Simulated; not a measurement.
# W2O6, BLYP: a self-consistent calculation at fixed positions

Program: an electronic-structure code (development build), plane waves with its own PAW datasets. The cell matches entry 1521533 of the Crystallography Open Database, at 1.025 times its volume per atom.

## Input

Lengths are in Å, energies in eV and positions fractional. Keys for the starting density, mixing and convergence are left out.

```yaml
crystal:
  lattice:
    - [5.347069, 0.0, 0.0]
    - [0.0, 5.347069, 0.0]
    - [0.0, 0.0, 3.967424]
  atoms:
    - { symbol: W, position: [0.25, 0.25, 0.9336] }
    - { symbol: W, position: [0.75, 0.75, 0.0664] }
    - { symbol: O, position: [0.0, 0.0, 0.0] }
    - { symbol: O, position: [0.5, 0.0, 0.0] }
    - { symbol: O, position: [0.5, 0.5, 0.0] }
    - { symbol: O, position: [0.0, 0.5, 0.0] }
    - { symbol: O, position: [0.25, 0.25, 0.494] }
    - { symbol: O, position: [0.75, 0.75, 0.506] }
kpoints:
  mp_grid: { grid: [4, 4, 5], shift: [0.5, 0.5, 0.0] }
magnetization:
  spin_polarized: false
scf:
  occupations: { method: fermi_dirac }
  lower_state_search: "off"
hamiltonian:
  pseudopotentials: { kind: paw }
  xc: blyp
basis:
  ecutwfc: 420
```

## Result

- Free energy: -24237.8152 eV per cell, -3029.7269 eV per atom (its zero depends on the PAW datasets)
- Energy extrapolated to zero smearing: -24237.8149 eV per cell
- Valence electrons: 64
- k-points at the start of the run: 9
- Spin: not polarised

Electrons near each atom are the smooth valence density's integral over a sphere (radii in Å: W 1.40, O 0.95). The spheres may overlap, only waves up to 11 Å⁻¹ are summed, and the values aren't ionic charges.

| Atom | Electrons |
|---|---|
| W 1 | 13.54 |
| W 2 | 13.54 |
| O 3 | 5.81 |
| O 4 | 5.81 |
| O 5 | 5.81 |
| O 6 | 5.81 |
| O 7 | 5.80 |
| O 8 | 5.80 |

Long-wave Fourier components of the smooth valence density, as its integral over the cell times exp(-iG·r), in electrons:

| h k l | d, Å | Re | Im |
|---|---|---|---|
| 0 0 1 | 3.967 | 26.8 | 0.00 |
| 1 1 0 | 3.781 | -27.4 | 0.00 |
| 1 -1 0 | 3.781 | 27.4 | 0.00 |
| 0 1 1 | 3.186 | 5.85 | 0.00 |
| 0 1 -1 | 3.186 | -5.85 | 0.00 |
| 1 0 1 | 3.186 | 5.85 | 0.00 |
| 1 0 -1 | 3.186 | -5.85 | 0.00 |
| 1 1 1 | 2.737 | -3.22 | 0.00 |
| 1 1 -1 | 2.737 | -3.22 | 0.00 |
| 1 -1 1 | 2.737 | 3.22 | 0.00 |
| 1 -1 -1 | 2.737 | 3.22 | 0.00 |
| 0 2 0 | 2.674 | -4.02 | 0.00 |
| 2 0 0 | 2.674 | -4.02 | 0.00 |
| 0 2 1 | 2.217 | 12.1 | 0.00 |

This state isn't known to be the ground state.
